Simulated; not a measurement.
# Rb6Sm2, PBE: a self-consistent calculation at fixed positions

Program: an electronic-structure code (development build), plane waves with its own PAW datasets. The cell is disordered. It was generated, and needn't be a real material.

## Input

Lengths are in Å, energies in eV and positions fractional. Keys for the starting density, mixing and convergence are left out.

```yaml
crystal:
  lattice:
    - [7.122292, 0.266205, -0.43724]
    - [-0.425755, 6.832881, -0.533593]
    - [-0.653836, 0.483834, 5.998991]
  atoms:
    - { symbol: Rb, position: [0.306196, 0.496918, 0.994678] }
    - { symbol: Rb, position: [0.919914, 0.173795, 0.695049] }
    - { symbol: Rb, position: [0.068115, 0.940828, 0.238939] }
    - { symbol: Rb, position: [0.445689, 0.120949, 0.714581] }
    - { symbol: Rb, position: [0.425589, 0.664171, 0.511413] }
    - { symbol: Rb, position: [0.870586, 0.662143, 0.793867] }
    - { symbol: Sm, position: [0.615537, 0.024005, 0.247092] }
    - { symbol: Sm, position: [0.776878, 0.480268, 0.277012] }
kpoints:
  mp_grid: { grid: [3, 3, 3], shift: [0.0, 0.0, 0.5] }
magnetization:
  spin_polarized: false
scf:
  occupations: { method: fermi_dirac }
  lower_state_search: "off"
hamiltonian:
  pseudopotentials: { kind: paw }
  xc: pbe
basis:
  ecutwfc: 420
```

## Result

- Free energy: -36074.8822 eV per cell, -4509.3603 eV per atom (its zero depends on the PAW datasets)
- Energy extrapolated to zero smearing: -36073.9254 eV per cell
- Valence electrons: 86
- k-points at the start of the run: 14
- Spin: not polarised

Electrons near each atom are the smooth valence density's integral over a sphere (radii in Å: Rb 1.40, Sm 1.40). The spheres may overlap, only waves up to 11 Å⁻¹ are summed, and the values aren't ionic charges.

| Atom | Electrons |
|---|---|
| Rb 1 | 7.53 |
| Rb 2 | 7.55 |
| Rb 3 | 7.54 |
| Rb 4 | 7.55 |
| Rb 5 | 7.56 |
| Rb 6 | 7.56 |
| Sm 7 | 13.82 |
| Sm 8 | 13.80 |

Long-wave Fourier components of the smooth valence density, as its integral over the cell times exp(-iG·r), in electrons:

| h k l | d, Å | Re | Im |
|---|---|---|---|
| 1 0 0 | 7.041 | -5.96 | 16.2 |
| 0 1 0 | 6.865 | 0.54 | -0.29 |
| 0 0 1 | 5.970 | -3.51 | -12.5 |
| 1 0 -1 | 4.978 | -8.66 | -9.02 |
| 1 -1 0 | 4.962 | -8.05 | -2.82 |
| 1 1 0 | 4.870 | -1.31 | -0.17 |
| 0 1 1 | 4.519 | -0.36 | -3.10 |
| 0 1 -1 | 4.492 | -5.72 | 1.56 |
| 1 0 1 | 4.222 | 15.3 | 0.04 |
| 1 -1 -1 | 4.065 | 7.36 | -8.30 |
| 1 1 -1 | 3.995 | -1.28 | 14.1 |
| 1 -1 1 | 3.608 | -0.90 | 6.04 |
| 1 1 1 | 3.586 | -6.69 | 6.85 |
| 2 0 0 | 3.521 | 0.19 | 8.83 |

This state isn't known to be the ground state.
